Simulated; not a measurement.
# P4Cu4Hf4, PBE: a self-consistent calculation at fixed positions

Program: an electronic-structure code (development build), plane waves with its own PAW datasets. The cell is strained, with displaced atoms. It was generated, and needn't be a real material.

## Input

Lengths are in Å, energies in eV and positions fractional. Keys for the starting density, mixing and convergence are left out.

```yaml
crystal:
  lattice:
    - [1.765872, 3.356454, -6.133877]
    - [-3.819827, 6.655004, -0.11976]
    - [1.83746, 3.173556, 6.058267]
  atoms:
    - { symbol: P, position: [0.015786, 0.167481, 0.231186] }
    - { symbol: P, position: [0.050288, 0.682439, 0.273768] }
    - { symbol: P, position: [0.522431, 0.173491, 0.782077] }
    - { symbol: P, position: [0.556436, 0.644514, 0.782206] }
    - { symbol: Cu, position: [0.359437, 0.180267, 0.971666] }
    - { symbol: Cu, position: [0.339745, 0.633409, 0.986909] }
    - { symbol: Cu, position: [0.825415, 0.180227, 0.460014] }
    - { symbol: Cu, position: [0.834182, 0.665001, 0.466845] }
    - { symbol: Hf, position: [0.013805, 0.988526, 0.037789] }
    - { symbol: Hf, position: [0.001618, 0.501663, 0.01283] }
    - { symbol: Hf, position: [0.526207, 0.972246, 0.508867] }
    - { symbol: Hf, position: [0.50247, 0.500309, 0.488276] }
kpoints:
  mp_grid: { grid: [3, 3, 3], shift: [0.5, 0.0, 0.0] }
magnetization:
  spin_polarized: false
scf:
  occupations: { method: fermi_dirac }
  lower_state_search: "off"
hamiltonian:
  pseudopotentials: { kind: paw }
  xc: pbe
basis:
  ecutwfc: 420
```

## Result

- Free energy: -92406.2850 eV per cell, -7700.5237 eV per atom (its zero depends on the PAW datasets)
- Energy extrapolated to zero smearing: -92406.2055 eV per cell
- Valence electrons: 200
- k-points at the start of the run: 14
- Spin: not polarised

Electrons near each atom are the smooth valence density's integral over a sphere (radii in Å: P 1.39, Cu 1.40, Hf 1.40). The spheres may overlap, only waves up to 11 Å⁻¹ are summed, and the values aren't ionic charges.

| Atom | Electrons |
|---|---|
| P 1 | 4.91 |
| P 2 | 4.77 |
| P 3 | 4.58 |
| P 4 | 4.61 |
| Cu 5 | 18.34 |
| Cu 6 | 18.13 |
| Cu 7 | 18.11 |
| Cu 8 | 18.18 |
| Hf 9 | 24.19 |
| Hf 10 | 23.85 |
| Hf 11 | 23.65 |
| Hf 12 | 23.80 |

Long-wave Fourier components of the smooth valence density, as its integral over the cell times exp(-iG·r), in electrons:

| h k l | d, Å | Re | Im |
|---|---|---|---|
| 0 1 0 | 6.558 | -6.55 | 2.16 |
| 1 0 -1 | 6.094 | 46.1 | -35.5 |
| 1 1 0 | 5.868 | 1.40 | 6.38 |
| 0 1 1 | 5.725 | -1.09 | -6.32 |
| 1 0 0 | 5.660 | -3.32 | 4.52 |
| 0 0 1 | 5.638 | 1.46 | -11.1 |
| 1 1 -1 | 4.520 | 1.21 | 16.8 |
| 1 -1 -1 | 4.411 | 1.66 | -3.81 |
| 1 1 1 | 3.726 | -0.55 | -1.53 |
| 1 2 0 | 3.692 | -1.19 | -4.87 |
| 0 2 1 | 3.626 | 4.03 | -10.8 |
| 0 1 -1 | 3.560 | -3.79 | -3.42 |
| 1 -1 0 | 3.538 | 1.90 | 2.20 |
| 2 1 -1 | 3.504 | 6.64 | -5.09 |

This state isn't known to be the ground state.
